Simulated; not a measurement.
# Cr4Au6, PBE: a self-consistent calculation at fixed positions

Program: an electronic-structure code (development build), plane waves with its own PAW datasets. The cell is a slab in vacuum. It was generated, and needn't be a real material.

## Input

Lengths are in Å, energies in eV and positions fractional. Keys for the starting density, mixing and convergence are left out.

```yaml
crystal:
  lattice:
    - [6.429006, 0.0, 0.0]
    - [-2.86433, 5.053006, 0.0]
    - [0.0, 0.0, 14.270409]
  atoms:
    - { symbol: Cr, position: [0.278545, 0.985245, 0.320174] }
    - { symbol: Cr, position: [0.498212, 0.103389, 0.051241] }
    - { symbol: Cr, position: [0.118108, 0.406016, 0.214726] }
    - { symbol: Cr, position: [0.653214, 0.66493, 0.149079] }
    - { symbol: Au, position: [0.770054, 0.538992, 0.015264] }
    - { symbol: Au, position: [0.836319, 0.108324, 0.110558] }
    - { symbol: Au, position: [0.939961, 0.66883, 0.2534] }
    - { symbol: Au, position: [0.388222, 0.24501, 0.183438] }
    - { symbol: Au, position: [0.309372, 0.656217, 0.082461] }
    - { symbol: Au, position: [0.453576, 0.733454, 0.288059] }
kpoints:
  mp_grid: { grid: [3, 4, 1], shift: [0.0, 0.5, 0.0] }
magnetization:
  spin_polarized: false
scf:
  occupations: { method: fermi_dirac }
  lower_state_search: "off"
hamiltonian:
  pseudopotentials: { kind: paw }
  xc: pbe
basis:
  ecutwfc: 420
```

## Result

- Free energy: -92389.0773 eV per cell, -9238.9077 eV per atom (its zero depends on the PAW datasets)
- Energy extrapolated to zero smearing: -92388.7557 eV per cell
- Valence electrons: 170
- k-points at the start of the run: 6
- Spin: not polarised

Electrons near each atom are the smooth valence density's integral over a sphere (radii in Å: Cr 1.40, Au 1.40). The spheres may overlap, only waves up to 11 Å⁻¹ are summed, and the values aren't ionic charges.

| Atom | Electrons |
|---|---|
| Cr 1 | 13.66 |
| Cr 2 | 13.92 |
| Cr 3 | 14.08 |
| Cr 4 | 14.43 |
| Au 5 | 17.94 |
| Au 6 | 18.11 |
| Au 7 | 18.09 |
| Au 8 | 18.31 |
| Au 9 | 18.10 |
| Au 10 | 18.07 |

Long-wave Fourier components of the smooth valence density, as its integral over the cell times exp(-iG·r), in electrons:

| h k l | d, Å | Re | Im |
|---|---|---|---|
| 0 0 1 | 14.270 | 69.9 | -117 |
| 0 0 2 | 7.135 | -28.8 | -55.0 |
| 1 0 0 | 5.593 | -20.8 | -4.48 |
| 1 -1 0 | 5.253 | -8.18 | -5.70 |
| 1 0 1 | 5.207 | -26.7 | 30.3 |
| 1 0 -1 | 5.207 | 4.76 | 7.85 |
| 0 1 0 | 5.053 | -15.6 | 18.5 |
| 1 -1 1 | 4.930 | -1.58 | 1.11 |
| 1 -1 -1 | 4.930 | -6.29 | -0.51 |
| 0 1 1 | 4.763 | 1.27 | 2.08 |
| 0 1 -1 | 4.763 | -29.6 | -13.0 |
| 0 0 3 | 4.757 | 3.54 | -2.71 |
| 1 0 2 | 4.402 | 5.64 | 33.1 |
| 1 0 -2 | 4.402 | -18.6 | 18.8 |

This state isn't known to be the ground state.
